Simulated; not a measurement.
# S2Au3Cs, r2SCAN: a self-consistent calculation at fixed positions

Program: an electronic-structure code (development build), plane waves with its own PAW datasets. The cell is a crystal's, with a point defect. It was generated, and needn't be a real material. It carries a charge of -1 e.

## Input

Lengths are in Å, energies in eV and positions fractional. Keys for the starting density, mixing and convergence are left out.

```yaml
crystal:
  lattice:
    - [6.092243, -0.00272, 0.034083]
    - [-3.048477, 5.336765, -0.056718]
    - [0.027962, -0.037587, 4.993409]
  atoms:
    - { symbol: S, position: [0.66514, 0.339412, 0.286201] }
    - { symbol: Au, position: [0.326984, 0.661139, 0.717595] }
    - { symbol: Au, position: [0.506723, 0.00946, 0.984143] }
    - { symbol: S, position: [0.981618, 0.491139, 0.998329] }
    - { symbol: Au, position: [0.495055, 0.502489, 0.001878] }
    - { symbol: Cs, position: [0.002511, 0.000217, 0.500641] }
kpoints:
  mp_grid: { grid: [4, 4, 4], shift: [0.5, 0.5, 0.0] }
magnetization:
  spin_polarized: false
scf:
  occupations: { method: fermi_dirac }
  lower_state_search: "off"
hamiltonian:
  pseudopotentials: { kind: paw }
  xc: r2scan
total_charge: -1
basis:
  ecutwfc: 500
```

## Result

- Free energy: -46976.1490 eV per cell, -7829.3582 eV per atom (its zero depends on the PAW datasets)
- Energy extrapolated to zero smearing: -46976.0907 eV per cell
- Valence electrons: 79
- k-points at the start of the run: 32
- Spin: not polarised

Electrons near each atom are the smooth valence density's integral over a sphere (radii in Å: S 1.32, Au 1.40, Cs 1.40). The spheres may overlap, only waves up to 11 Å⁻¹ are summed, and the values aren't ionic charges.

| Atom | Electrons |
|---|---|
| S 1 | 5.64 |
| Au 2 | 18.51 |
| Au 3 | 18.23 |
| S 4 | 5.51 |
| Au 5 | 18.26 |
| Cs 6 | 6.72 |

Long-wave Fourier components of the smooth valence density, as the integral over the cell of the density times exp(-iG·r), in electrons:

| h k l | d, Å | Re | Im |
|---|---|---|---|
| 0 1 0 | 5.335 | -9.69 | 8.83 |
| 1 -1 0 | 5.292 | -8.91 | 9.94 |
| 1 0 0 | 5.289 | -31.5 | -9.66 |
| 0 0 1 | 4.993 | 26.1 | 12.6 |
| 0 1 -1 | 3.673 | 8.14 | 1.39 |
| 1 -1 1 | 3.663 | -20.1 | -8.10 |
| 1 0 1 | 3.635 | -11.6 | -3.38 |
| 1 0 -1 | 3.626 | -40.2 | 7.90 |
| 0 1 1 | 3.619 | -19.5 | -6.13 |
| 1 -1 -1 | 3.601 | 8.51 | 5.31 |
| 1 -2 0 | 3.072 | -3.60 | -1.81 |
| 1 1 0 | 3.071 | 14.9 | 1.65 |
| 2 -1 0 | 3.046 | 14.8 | -1.14 |
| 0 2 0 | 2.667 | 19.7 | -8.89 |

This state isn't known to be the ground state.
